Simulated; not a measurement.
# Fe5Pd4As6, PBE: a self-consistent calculation at fixed positions

Program: an electronic-structure code (development build), plane waves with its own PAW datasets. The cell is a known structure type with other elements put in, then strained and with its atoms displaced. It was generated, and needn't be a real material.

## Input

Lengths are in Å, energies in eV and positions fractional. Keys for the starting density, mixing and convergence are left out.

```yaml
crystal:
  lattice:
    - [-1.948576, 4.778105, 6.573568]
    - [4.002985, -0.094763, 0.100107]
    - [1.723153, 4.610364, -6.521106]
  atoms:
    - { symbol: Fe, position: [0.993965, 0.967802, 0.021763] }
    - { symbol: Fe, position: [0.278718, 0.270884, 0.719999] }
    - { symbol: Fe, position: [0.732042, 0.711641, 0.278696] }
    - { symbol: Fe, position: [0.673952, 0.490877, 0.673849] }
    - { symbol: Fe, position: [0.327276, 0.487433, 0.322935] }
    - { symbol: Pd, position: [0.434956, 0.181057, 0.098592] }
    - { symbol: Pd, position: [0.918859, 0.171231, 0.565664] }
    - { symbol: Pd, position: [0.559478, 0.802402, 0.901807] }
    - { symbol: Pd, position: [0.096145, 0.808934, 0.444773] }
    - { symbol: As, position: [0.739538, 0.348622, 0.020484] }
    - { symbol: As, position: [0.967477, 0.396663, 0.259382] }
    - { symbol: As, position: [0.26433, 0.637284, 0.991167] }
    - { symbol: As, position: [0.025197, 0.635118, 0.737661] }
    - { symbol: As, position: [0.417293, 0.9024, 0.594104] }
    - { symbol: As, position: [0.590462, 0.090613, 0.416681] }
kpoints:
  mp_grid: { grid: [3, 5, 3], shift: [0.0, 0.5, 0.5] }
magnetization:
  spin_polarized: false
scf:
  occupations: { method: fermi_dirac }
  lower_state_search: "off"
hamiltonian:
  pseudopotentials: { kind: paw }
  xc: pbe
basis:
  ecutwfc: 420
```

## Result

- Free energy: -79422.3703 eV per cell, -5294.8247 eV per atom (its zero depends on the PAW datasets)
- Energy extrapolated to zero smearing: -79421.8685 eV per cell
- Valence electrons: 242
- k-points at the start of the run: 23
- Spin: not polarised

Electrons near each atom are the smooth valence density's integral over a sphere (radii in Å: Fe 1.40, Pd 1.40, As 1.40). The spheres may overlap, only waves up to 11 Å⁻¹ are summed, and the values aren't ionic charges.

| Atom | Electrons |
|---|---|
| Fe 1 | 15.07 |
| Fe 2 | 15.31 |
| Fe 3 | 15.32 |
| Fe 4 | 15.25 |
| Fe 5 | 15.23 |
| Pd 6 | 17.47 |
| Pd 7 | 17.50 |
| Pd 8 | 17.48 |
| Pd 9 | 17.53 |
| As 10 | 14.38 |
| As 11 | 14.50 |
| As 12 | 14.32 |
| As 13 | 14.33 |
| As 14 | 14.36 |
| As 15 | 14.27 |

Long-wave Fourier components of the smooth valence density, as its integral over the cell times exp(-iG·r), in electrons:

| h k l | d, Å | Re | Im |
|---|---|---|---|
| 1 0 0 | 7.689 | -4.47 | 0.12 |
| 0 0 1 | 7.596 | -5.81 | -1.46 |
| 1 0 -1 | 6.591 | -19.5 | 3.08 |
| 1 0 1 | 4.690 | -5.16 | -1.79 |
| 2 0 -1 | 3.999 | -15.7 | 1.78 |
| 1 0 -2 | 3.959 | -3.70 | 3.53 |
| 0 1 0 | 3.879 | -8.12 | 3.31 |
| 2 0 0 | 3.845 | 14.2 | 3.34 |
| 0 0 2 | 3.798 | 11.5 | -8.06 |
| 1 -1 -1 | 3.771 | 6.31 | -0.64 |
| 1 -1 0 | 3.741 | -11.4 | -5.25 |
| 0 1 1 | 3.614 | -10.5 | 4.27 |
| 0 1 -1 | 3.314 | -1.87 | -0.20 |
| 2 0 -2 | 3.295 | -15.1 | 0.08 |

This state isn't known to be the ground state.
